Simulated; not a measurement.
# CdMgC2O6, r2SCAN: a self-consistent calculation at fixed positions

Program: an electronic-structure code (development build), plane waves with its own PAW datasets. The cell is disordered. It was generated, and needn't be a real material.

## Input

Lengths are in Å, energies in eV and positions fractional. Keys for the starting density, mixing and convergence are left out.

```yaml
crystal:
  lattice:
    - [4.97693, 0.335247, 0.533232]
    - [0.105889, 4.46004, 0.512116]
    - [-0.161854, 0.112537, 5.143524]
  atoms:
    - { symbol: Cd, position: [0.47155, 0.671171, 0.115798] }
    - { symbol: Mg, position: [0.226924, 0.923668, 0.606245] }
    - { symbol: C, position: [0.717698, 0.028816, 0.619194] }
    - { symbol: C, position: [0.909081, 0.774817, 0.298226] }
    - { symbol: O, position: [0.448388, 0.395079, 0.565514] }
    - { symbol: O, position: [0.41039, 0.208523, 0.922446] }
    - { symbol: O, position: [0.079135, 0.477983, 0.916371] }
    - { symbol: O, position: [0.749047, 0.420904, 0.767646] }
    - { symbol: O, position: [0.927828, 0.082606, 0.978659] }
    - { symbol: O, position: [0.636701, 0.134163, 0.241488] }
kpoints:
  mp_grid: { grid: [4, 4, 4], shift: [0.0, 0.0, 0.0] }
magnetization:
  spin_polarized: false
scf:
  occupations: { method: gaussian, width: 0.0169 }
  lower_state_search: "off"
hamiltonian:
  pseudopotentials: { kind: paw }
  xc: r2scan
basis:
  ecutwfc: 500
```

## Result

- Free energy: -14077.6459 eV per cell, -1407.7646 eV per atom (its zero depends on the PAW datasets)
- Energy extrapolated to zero smearing: -14077.6456 eV per cell
- Valence electrons: 74
- k-points at the start of the run: 36
- Spin: not polarised

Electrons near each atom are the smooth valence density's integral over a sphere (radii in Å: Cd 1.40, Mg 1.40, C 1.06, O 0.95). The spheres may overlap, only waves up to 11 Å⁻¹ are summed, and the values aren't ionic charges.

| Atom | Electrons |
|---|---|
| Cd 1 | 18.50 |
| Mg 2 | 8.69 |
| C 3 | 3.06 |
| C 4 | 3.08 |
| O 5 | 5.41 |
| O 6 | 5.36 |
| O 7 | 5.32 |
| O 8 | 5.30 |
| O 9 | 5.33 |
| O 10 | 5.39 |

Long-wave Fourier components of the smooth valence density, as its integral over the cell times exp(-iG·r), in electrons:

| h k l | d, Å | Re | Im |
|---|---|---|---|
| 0 0 1 | 5.090 | 13.5 | 1.01 |
| 1 0 0 | 4.980 | -16.9 | -1.90 |
| 0 1 0 | 4.430 | -1.81 | 2.76 |
| 1 0 1 | 3.679 | 0.31 | 11.7 |
| 0 1 1 | 3.576 | 3.74 | 1.95 |
| 1 1 0 | 3.474 | 14.6 | -3.67 |
| 1 0 -1 | 3.452 | -7.68 | -8.33 |
| 1 -1 0 | 3.168 | 0.58 | 3.42 |
| 0 1 -1 | 3.148 | -18.3 | 1.49 |
| 1 1 1 | 3.085 | 0.71 | -8.40 |
| 1 -1 -1 | 2.753 | -12.3 | 18.6 |
| 1 1 -1 | 2.693 | -1.98 | -2.19 |
| 1 -1 1 | 2.630 | 14.5 | 12.9 |
| 0 0 2 | 2.545 | 4.46 | -13.9 |

This state isn't known to be the ground state.
